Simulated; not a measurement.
# O2F4Sn4, r2SCAN: a self-consistent calculation at fixed positions

Program: an electronic-structure code (development build), plane waves with its own PAW datasets. The cell is strained, with displaced atoms. It was generated, and needn't be a real material.

## Input

Lengths are in Å, energies in eV and positions fractional. Keys for the starting density, mixing and convergence are left out.

```yaml
crystal:
  lattice:
    - [4.67181, 4.096765, 0.050285]
    - [4.602294, -4.016747, 0.005913]
    - [0.665364, -0.02161, -4.955439]
  atoms:
    - { symbol: O, position: [0.440105, 0.373079, 0.721203] }
    - { symbol: O, position: [0.638823, 0.56137, 0.326589] }
    - { symbol: F, position: [0.807828, 0.526985, 0.811718] }
    - { symbol: F, position: [0.498649, 0.153843, 0.127181] }
    - { symbol: F, position: [0.182615, 0.562572, 0.197132] }
    - { symbol: F, position: [0.507144, 0.852613, 0.86617] }
    - { symbol: Sn, position: [0.318189, 0.699833, 0.531995] }
    - { symbol: Sn, position: [0.709025, 0.301959, 0.479712] }
    - { symbol: Sn, position: [0.245214, 0.184211, 0.007247] }
    - { symbol: Sn, position: [0.794544, 0.730841, 0.014182] }
kpoints:
  mp_grid: { grid: [3, 3, 4], shift: [0.0, 0.5, 0.0] }
magnetization:
  spin_polarized: false
scf:
  occupations: { method: fermi_dirac }
  lower_state_search: "off"
hamiltonian:
  pseudopotentials: { kind: paw }
  xc: r2scan
basis:
  ecutwfc: 500
```

## Result

- Free energy: -28528.0888 eV per cell, -2852.8089 eV per atom (its zero depends on the PAW datasets)
- Energy extrapolated to zero smearing: -28528.0888 eV per cell
- Valence electrons: 96
- k-points at the start of the run: 19
- Spin: not polarised

Electrons near each atom are the smooth valence density's integral over a sphere (radii in Å: O 0.95, F 0.96, Sn 1.40). The spheres may overlap, only waves up to 11 Å⁻¹ are summed, and the values aren't ionic charges.

| Atom | Electrons |
|---|---|
| O 1 | 5.77 |
| O 2 | 6.00 |
| F 3 | 6.97 |
| F 4 | 6.92 |
| F 5 | 6.70 |
| F 6 | 6.78 |
| Sn 7 | 12.05 |
| Sn 8 | 13.03 |
| Sn 9 | 12.81 |
| Sn 10 | 13.29 |

Long-wave Fourier components of the smooth valence density, as the integral over the cell of the density times exp(-iG·r), in electrons:

| h k l | d, Å | Re | Im |
|---|---|---|---|
| 1 0 0 | 6.141 | -21.2 | 2.96 |
| 0 1 0 | 6.029 | -18.0 | 2.51 |
| 0 0 1 | 4.959 | 10.1 | -0.14 |
| 1 1 0 | 4.599 | -5.95 | -3.59 |
| 1 -1 0 | 4.056 | -0.33 | -12.6 |
| 0 1 1 | 4.014 | 9.36 | 2.08 |
| 1 0 1 | 4.011 | 3.27 | -5.31 |
| 1 0 -1 | 3.721 | 7.01 | 1.03 |
| 0 1 -1 | 3.669 | 15.0 | 1.10 |
| 1 1 1 | 3.609 | -34.2 | 0.39 |
| 1 1 -1 | 3.177 | -47.7 | 1.55 |
| 1 -1 -1 | 3.157 | 20.4 | -8.91 |
| 1 -1 1 | 3.123 | 19.7 | -5.10 |
| 2 0 0 | 3.070 | -21.9 | 3.85 |

This state isn't known to be the ground state.
